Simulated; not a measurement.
# Tm4Ge4Pt4, PBE +U: a self-consistent calculation at fixed positions

Program: an electronic-structure code (development build), plane waves with its own PAW datasets. The cell is a known structure type with other elements put in, at an estimated volume. It was generated, and needn't be a real material.

## Input

Lengths are in Å, energies in eV and positions fractional. Keys for the starting density, mixing and convergence are left out.

```yaml
crystal:
  lattice:
    - [2.20054914, 3.65424515, 3.82124622]
    - [-6.60164743, 3.65424515, 3.82124622]
    - [2.20054914, 3.65424515, -3.82124622]
  atoms:
    - { symbol: Tm, position: [0.4531, 0.75, 0.7969], spin: 2.0 }
    - { symbol: Tm, position: [0.9531, 0.25, 0.7969], spin: -2.0 }
    - { symbol: Tm, position: [0.1375, 0.5, 0.3625], spin: 2.0 }
    - { symbol: Tm, position: [0.6375, 0.0, 0.3625], spin: -2.0 }
    - { symbol: Ge, position: [0.46845, 0.13975, 0.9508], spin: 0.0 }
    - { symbol: Ge, position: [0.96845, 0.63975, 0.9508], spin: 0.0 }
    - { symbol: Ge, position: [0.18895, 0.86025, 0.3918], spin: 0.0 }
    - { symbol: Ge, position: [0.68895, 0.36025, 0.3918], spin: 0.0 }
    - { symbol: Pt, position: [0.10375, 0.10425, 0.209], spin: 0.0 }
    - { symbol: Pt, position: [0.60375, 0.60425, 0.209], spin: 0.0 }
    - { symbol: Pt, position: [0.39525, 0.39575, 0.792], spin: 0.0 }
    - { symbol: Pt, position: [0.89525, 0.89575, 0.792], spin: 0.0 }
kpoints:
  mp_grid: { grid: [4, 3, 4], shift: [0.5, 0.5, 0.5] }
magnetization:
  spin_polarized: true
scf:
  occupations: { method: fermi_dirac }
hamiltonian:
  pseudopotentials: { kind: paw }
  xc: pbe
  hubbard:
    projectors: all-electron-ortho-atomic
    sites: [{ species: Tm, l: f, u: 4.52, j: 0.81 }]
basis:
  ecutwfc: 420
```

## Result

- Free energy: -118928.8138 eV per cell, -9910.7345 eV per atom (its zero depends on the PAW datasets)
- Energy extrapolated to zero smearing: -118928.6183 eV per cell
- Valence electrons: 220
- k-points at the start of the run: 24
- Spin: collinear

Electrons near each atom are the smooth valence density's integral over a sphere (radii in Å: Tm 1.40, Ge 1.40, Pt 1.40). The spheres may overlap, only waves up to 11 Å⁻¹ are summed, and the values aren't ionic charges. The spin moments are the program's own, from other spheres that don't overlap.

| Atom | Electrons | Spin moment, μB |
|---|---|---|
| Tm 1 | 20.77 | 1.56 |
| Tm 2 | 20.77 | -1.56 |
| Tm 3 | 20.78 | 1.55 |
| Tm 4 | 20.78 | -1.55 |
| Ge 5 | 13.09 | 0.00 |
| Ge 6 | 13.09 | 0.00 |
| Ge 7 | 13.09 | 0.00 |
| Ge 8 | 13.09 | 0.00 |
| Pt 9 | 17.07 | 0.00 |
| Pt 10 | 17.07 | 0.00 |
| Pt 11 | 17.07 | 0.00 |
| Pt 12 | 17.07 | 0.00 |

Long-wave Fourier components of the smooth valence density, as its integral over the cell times exp(-iG·r), in electrons:

| h k l | d, Å | Re | Im |
|---|---|---|---|
| 0 0 1 | 5.282 | 5.71 | -0.22 |
| 1 1 0 | 5.282 | 5.72 | 0.22 |
| 1 1 -1 | 3.821 | -6.59 | -17.9 |
| 0 2 -1 | 3.814 | -1.58 | 22.6 |
| 1 -1 0 | 3.814 | -1.58 | 22.6 |
| 0 2 0 | 3.770 | 5.33 | 0.00 |
| 1 -1 1 | 3.770 | 5.33 | 0.00 |
| 1 1 1 | 3.654 | -14.7 | 0.00 |
| 1 3 -1 | 2.684 | 33.3 | -18.1 |
| 1 -1 -1 | 2.684 | 33.3 | -18.1 |
| 0 2 -2 | 2.684 | 33.3 | -18.1 |
| 2 0 0 | 2.684 | 33.3 | -18.1 |
| 0 0 2 | 2.641 | -43.3 | 72.8 |
| 2 2 0 | 2.641 | -43.3 | -72.8 |

A later search on this cell and these settings reached a lower state, so the state above isn't the ground state. An open f shell has many self-consistent states, and a run often ends in a higher one.
